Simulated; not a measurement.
# P3Ag3Ca3, r2SCAN: a self-consistent calculation at fixed positions

Program: an electronic-structure code (development build), plane waves with its own PAW datasets. The cell is strained, with displaced atoms. It was generated, and needn't be a real material.

## Input

Lengths are in Å, energies in eV and positions fractional. Keys for the starting density, mixing and convergence are left out.

```yaml
crystal:
  lattice:
    - [7.01603, 0.061408, -0.075716]
    - [-3.454834, 6.064531, 0.045562]
    - [-0.04486, 0.00527, 4.213276]
  atoms:
    - { symbol: P, position: [0.334568, 0.667154, 0.023548] }
    - { symbol: P, position: [0.662658, 0.334809, 0.000375] }
    - { symbol: Ag, position: [0.262341, 0.971489, 0.995166] }
    - { symbol: Ag, position: [0.786813, 0.812665, 0.967309] }
    - { symbol: Ag, position: [0.036481, 0.256291, 0.071444] }
    - { symbol: Ca, position: [0.607924, 0.991067, 0.593738] }
    - { symbol: Ca, position: [0.41154, 0.43045, 0.468196] }
    - { symbol: Ca, position: [0.957834, 0.577292, 0.47293] }
    - { symbol: P, position: [0.011722, 0.01418, 0.54726] }
kpoints:
  mp_grid: { grid: [3, 3, 4], shift: [0.0, 0.0, 0.5] }
magnetization:
  spin_polarized: false
scf:
  occupations: { method: fermi_dirac }
  lower_state_search: "off"
hamiltonian:
  pseudopotentials: { kind: paw }
  xc: r2scan
basis:
  ecutwfc: 500
```

## Result

- Free energy: -30560.7612 eV per cell, -3395.6401 eV per atom (its zero depends on the PAW datasets)
- Energy extrapolated to zero smearing: -30560.7611 eV per cell
- Valence electrons: 102
- k-points at the start of the run: 18
- Spin: not polarised

Electrons near each atom are the smooth valence density's integral over a sphere (radii in Å: P 1.39, Ag 1.40, Ca 1.40). The spheres may overlap, only waves up to 11 Å⁻¹ are summed, and the values aren't ionic charges.

| Atom | Electrons |
|---|---|
| P 1 | 4.64 |
| P 2 | 4.51 |
| Ag 3 | 18.18 |
| Ag 4 | 18.25 |
| Ag 5 | 18.18 |
| Ca 6 | 8.58 |
| Ca 7 | 8.52 |
| Ca 8 | 8.48 |
| P 9 | 4.71 |

Long-wave Fourier components of the smooth valence density, as the integral over the cell of the density times exp(-iG·r), in electrons:

| h k l | d, Å | Re | Im |
|---|---|---|---|
| 1 0 0 | 6.126 | 13.5 | -1.58 |
| 0 1 0 | 6.095 | 15.9 | 2.21 |
| 1 -1 0 | 6.034 | 11.8 | 3.88 |
| 0 0 1 | 4.213 | 27.3 | -1.26 |
| 1 1 0 | 3.543 | -14.0 | -9.23 |
| 2 -1 0 | 3.507 | -6.39 | 15.6 |
| 1 0 -1 | 3.499 | 19.3 | 2.20 |
| 1 -2 0 | 3.489 | -13.3 | -9.58 |
| 1 -1 -1 | 3.487 | 6.59 | 1.56 |
| 0 1 1 | 3.470 | 10.8 | 10.4 |
| 0 1 -1 | 3.461 | 28.0 | -6.09 |
| 1 0 1 | 3.443 | 6.17 | -11.9 |
| 1 -1 1 | 3.422 | 13.1 | 0.34 |
| 2 0 0 | 3.063 | -4.03 | 4.20 |

This state isn't known to be the ground state.
